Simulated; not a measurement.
# Bi2Tm2S8B2, r2SCAN: a self-consistent calculation at fixed positions

Program: an electronic-structure code (development build), plane waves with its own PAW datasets. The cell is a known structure type with other elements put in, at an estimated volume. It was generated, and needn't be a real material.

## Input

Lengths are in Å, energies in eV and positions fractional. Keys for the starting density, mixing and convergence are left out.

```yaml
crystal:
  lattice:
    - [0.0, 6.13114532, 0.0]
    - [7.35704086, -3.06557317, 0.0]
    - [1.49260239, 0.0, -7.26878968]
  atoms:
    - { symbol: Bi, position: [0.4535, 0.907, 0.2573] }
    - { symbol: Bi, position: [0.5465, 0.093, 0.7427] }
    - { symbol: Tm, position: [0.81908, 0.63816, 0.69226] }
    - { symbol: Tm, position: [0.18092, 0.36184, 0.30774] }
    - { symbol: S, position: [0.3411, 0.6822, 0.5497] }
    - { symbol: S, position: [0.6589, 0.3178, 0.4503] }
    - { symbol: S, position: [0.9657, 0.9314, 0.3195] }
    - { symbol: S, position: [0.0343, 0.0686, 0.6805] }
    - { symbol: S, position: [0.61098, 0.71916, 0.0688] }
    - { symbol: S, position: [0.89182, 0.28084, 0.9312] }
    - { symbol: S, position: [0.38902, 0.28084, 0.9312] }
    - { symbol: S, position: [0.10818, 0.71916, 0.0688] }
    - { symbol: B, position: [0.8969, 0.7938, 0.1556] }
    - { symbol: B, position: [0.1031, 0.2062, 0.8444] }
kpoints:
  mp_grid: { grid: [3, 3, 3], shift: [0.0, 0.0, 0.5] }
magnetization:
  spin_polarized: false
scf:
  occupations: { method: fermi_dirac }
  lower_state_search: standard
hamiltonian:
  pseudopotentials: { kind: paw }
  xc: r2scan
basis:
  ecutwfc: 500
```

## Result

- Free energy: -58238.2898 eV per cell, -4159.8778 eV per atom (its zero depends on the PAW datasets)
- Energy extrapolated to zero smearing: -58237.9763 eV per cell
- Valence electrons: 130
- k-points at the start of the run: 10
- Spin: not polarised

Electrons near each atom are the smooth valence density's integral over a sphere (radii in Å: Bi 1.40, Tm 1.40, S 1.32, B 1.15). The spheres may overlap, only waves up to 11 Å⁻¹ are summed, and the values aren't ionic charges.

| Atom | Electrons |
|---|---|
| Bi 1 | 12.73 |
| Bi 2 | 12.73 |
| Tm 3 | 20.68 |
| Tm 4 | 20.68 |
| S 5 | 5.31 |
| S 6 | 5.31 |
| S 7 | 5.60 |
| S 8 | 5.60 |
| S 9 | 5.56 |
| S 10 | 5.56 |
| S 11 | 5.56 |
| S 12 | 5.56 |
| B 13 | 3.55 |
| B 14 | 3.55 |

Long-wave Fourier components of the smooth valence density, as its integral over the cell times exp(-iG·r), in electrons:

| h k l | d, Å | Re | Im |
|---|---|---|---|
| 0 0 1 | 7.269 | -8.75 | 0.00 |
| 0 1 0 | 7.207 | -2.90 | 0.00 |
| 0 1 1 | 5.726 | 3.06 | 0.00 |
| 1 0 0 | 5.642 | 1.74 | 0.00 |
| 1 -1 0 | 5.642 | 1.74 | 0.00 |
| 0 1 -1 | 4.670 | 9.46 | 0.00 |
| 1 -1 -1 | 4.637 | -34.3 | 0.00 |
| 1 0 1 | 4.637 | -34.3 | 0.00 |
| 1 0 -1 | 4.296 | 29.7 | 0.00 |
| 1 -1 1 | 4.296 | 29.7 | 0.00 |
| 1 1 0 | 3.782 | -34.7 | 0.00 |
| 1 -2 0 | 3.782 | -34.7 | 0.00 |
| 0 0 2 | 3.634 | -35.7 | 0.00 |
| 0 2 0 | 3.603 | -14.0 | 0.00 |

This state isn't known to be the ground state.
